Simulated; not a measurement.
# ZrTaCo2, PBE: a self-consistent calculation at fixed positions

Program: an electronic-structure code (development build), plane waves with its own PAW datasets. The cell is a known structure type with other elements put in, at an estimated volume, with no exact symmetry. It was generated, and needn't be a real material.

## Input

Lengths are in Å, energies in eV and positions fractional. Keys for the starting density, mixing and convergence are left out.

```yaml
crystal:
  lattice:
    - [-0.004672, 3.013271, 2.986138]
    - [3.100225, 0.056463, 2.925004]
    - [3.137439, 2.989352, 0.019248]
  atoms:
    - { symbol: Zr, position: [0.508448, 0.508248, 0.495732] }
    - { symbol: Ta, position: [0.992416, 0.009251, 0.995111] }
    - { symbol: Co, position: [0.250746, 0.247533, 0.247561], spin: 1.78, spin_axis: [0.0, 0.0, 1.0] }
    - { symbol: Co, position: [0.722045, 0.773278, 0.757381], spin: 1.78, spin_axis: [1.0, 0.0, 0.0] }
kpoints:
  mp_grid: { grid: [5, 5, 5], shift: [0.0, 0.5, 0.5] }
magnetization:
  noncollinear: true
  spin_orbit: false
scf:
  occupations: { method: methfessel_paxton, width: 0.1213 }
hamiltonian:
  pseudopotentials: { kind: paw }
  xc: pbe
basis:
  ecutwfc: 420
```

## Result

The moments were held by a constraint that the input above leaves out: spin_locking {"lock_directions": true}.

- Free energy: -24368.5718 eV per cell, -6092.1429 eV per atom (its zero depends on the PAW datasets)
- Energy extrapolated to zero smearing: -24368.5721 eV per cell
- Valence electrons: 59
- k-points at the start of the run: 63
- Spin: spinor wavefunctions
- Total spin moment of the cell: about (0.8, 0.0, 0.8) μB

Electrons near each atom are the smooth valence density's integral over a sphere (radii in Å: Zr 1.40, Ta 1.40, Co 1.39). The spheres may overlap, only waves up to 11 Å⁻¹ are summed, and the values aren't ionic charges. The spin moments are the program's own, under a smooth weight round each atom that overlaps its neighbours', so an atom can show some of a neighbour's spin and they needn't add up to the total.

| Atom | Electrons | Spin moment (x, y, z), μB |
|---|---|---|
| Zr 1 | 10.60 | 0.02, 0.00, 0.02 |
| Ta 2 | 11.55 | 0.04, 0.00, 0.04 |
| Co 3 | 17.19 | 0.00, 0.00, 0.69 |
| Co 4 | 17.20 | 0.66, 0.00, 0.00 |

Long-wave Fourier components of the smooth valence density, as its integral over the cell times exp(-iG·r), in electrons:

| h k l | d, Å | Re | Im |
|---|---|---|---|
| 1 0 0 | 3.512 | -1.75 | 0.54 |
| 1 1 1 | 3.505 | 0.13 | 0.71 |
| 0 0 1 | 3.471 | 1.53 | 0.04 |
| 0 1 0 | 3.416 | 2.85 | -0.22 |
| 0 1 1 | 3.121 | -12.4 | 1.74 |
| 1 0 1 | 2.972 | -12.7 | -1.41 |
| 1 1 0 | 2.945 | -12.8 | -1.20 |
| 1 1 2 | 2.164 | 28.0 | -0.21 |
| 1 0 -1 | 2.157 | 27.7 | 1.82 |
| 1 -1 0 | 2.141 | 27.2 | 3.41 |
| 1 2 1 | 2.127 | 27.3 | -1.82 |
| 2 1 1 | 2.121 | 27.2 | 1.61 |
| 0 1 -1 | 2.064 | 26.5 | -1.56 |
| 0 1 2 | 1.871 | -2.31 | 0.25 |
